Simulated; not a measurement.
# Bi2P2Te, a composed functional +U: a self-consistent calculation at fixed positions

Program: an electronic-structure code (development build), plane waves with its own PAW datasets. The cell is a known structure type with other elements put in, then strained and with its atoms displaced. It was generated, and needn't be a real material.

## Input

Lengths are in Å, energies in eV and positions fractional. Keys for the starting density, mixing and convergence are left out.

```yaml
crystal:
  lattice:
    - [3.902935, 0.055476, 0.000964]
    - [-1.903424, 3.291551, 0.054502]
    - [-1.933216, 1.226104, 9.346131]
  atoms:
    - { symbol: Bi, position: [0.346417, 0.551955, 0.213621] }
    - { symbol: Bi, position: [0.572422, 0.354136, 0.804517] }
    - { symbol: P, position: [0.196671, 0.797823, 0.613442] }
    - { symbol: P, position: [0.808904, 0.172905, 0.37614] }
    - { symbol: Te, position: [0.987403, 0.01667, 0.983823] }
kpoints:
  mp_grid: { grid: [5, 6, 2], shift: [0.0, 0.5, 0.5] }
magnetization:
  spin_polarized: false
scf:
  occupations: { method: fermi_dirac, width: 0.1005 }
  lower_state_search: "off"
hamiltonian:
  pseudopotentials: { kind: paw }
  xc:
    exchange: { pbe: { weight: 1.0, kappa: 0.571, mu: 0.1645 } }
    correlation: pbesol
  hubbard:
    projectors: all-electron-ortho-atomic
    sites: [{ species: P, l: p, u_eff: 5.78 }]
basis:
  ecutwfc: 420
```

## Result

- Free energy: -33036.7221 eV per cell, -6607.3444 eV per atom (its zero depends on the PAW datasets)
- Energy extrapolated to zero smearing: -33036.6731 eV per cell
- Valence electrons: 56
- k-points at the start of the run: 30
- Spin: not polarised

Electrons near each atom are the smooth valence density's integral over a sphere (radii in Å: Bi 1.40, P 1.39, Te 1.40). The spheres may overlap, only waves up to 11 Å⁻¹ are summed, and the values aren't ionic charges.

| Atom | Electrons |
|---|---|
| Bi 1 | 12.91 |
| Bi 2 | 12.97 |
| P 3 | 4.14 |
| P 4 | 4.32 |
| Te 5 | 14.38 |

Eigenvalues of the Hubbard occupation matrices (for one spin):

- P 3 3p: 0.44 0.57 0.73
- P 4 3p: 0.54 0.56 0.65

Long-wave Fourier components of the smooth valence density, as its integral over the cell times exp(-iG·r), in electrons:

| h k l | d, Å | Re | Im |
|---|---|---|---|
| 0 0 1 | 9.325 | 16.0 | 0.86 |
| 0 0 2 | 4.662 | -5.78 | 4.62 |
| 1 0 0 | 3.388 | -1.20 | -2.50 |
| 1 -1 -1 | 3.305 | -4.48 | 0.58 |
| 1 0 -1 | 3.297 | 13.2 | 2.08 |
| 0 1 0 | 3.281 | -1.79 | -4.99 |
| 0 1 1 | 3.251 | 11.8 | 0.86 |
| 1 -1 0 | 3.220 | 10.8 | 1.97 |
| 0 0 3 | 3.108 | -0.50 | 5.23 |
| 1 0 1 | 3.082 | -2.36 | -0.96 |
| 1 -1 -2 | 3.020 | 0.13 | -1.44 |
| 0 1 -1 | 2.960 | -1.20 | -6.01 |
| 0 1 2 | 2.895 | 26.9 | 4.09 |
| 1 0 -2 | 2.888 | 25.9 | 3.93 |

This state isn't known to be the ground state.
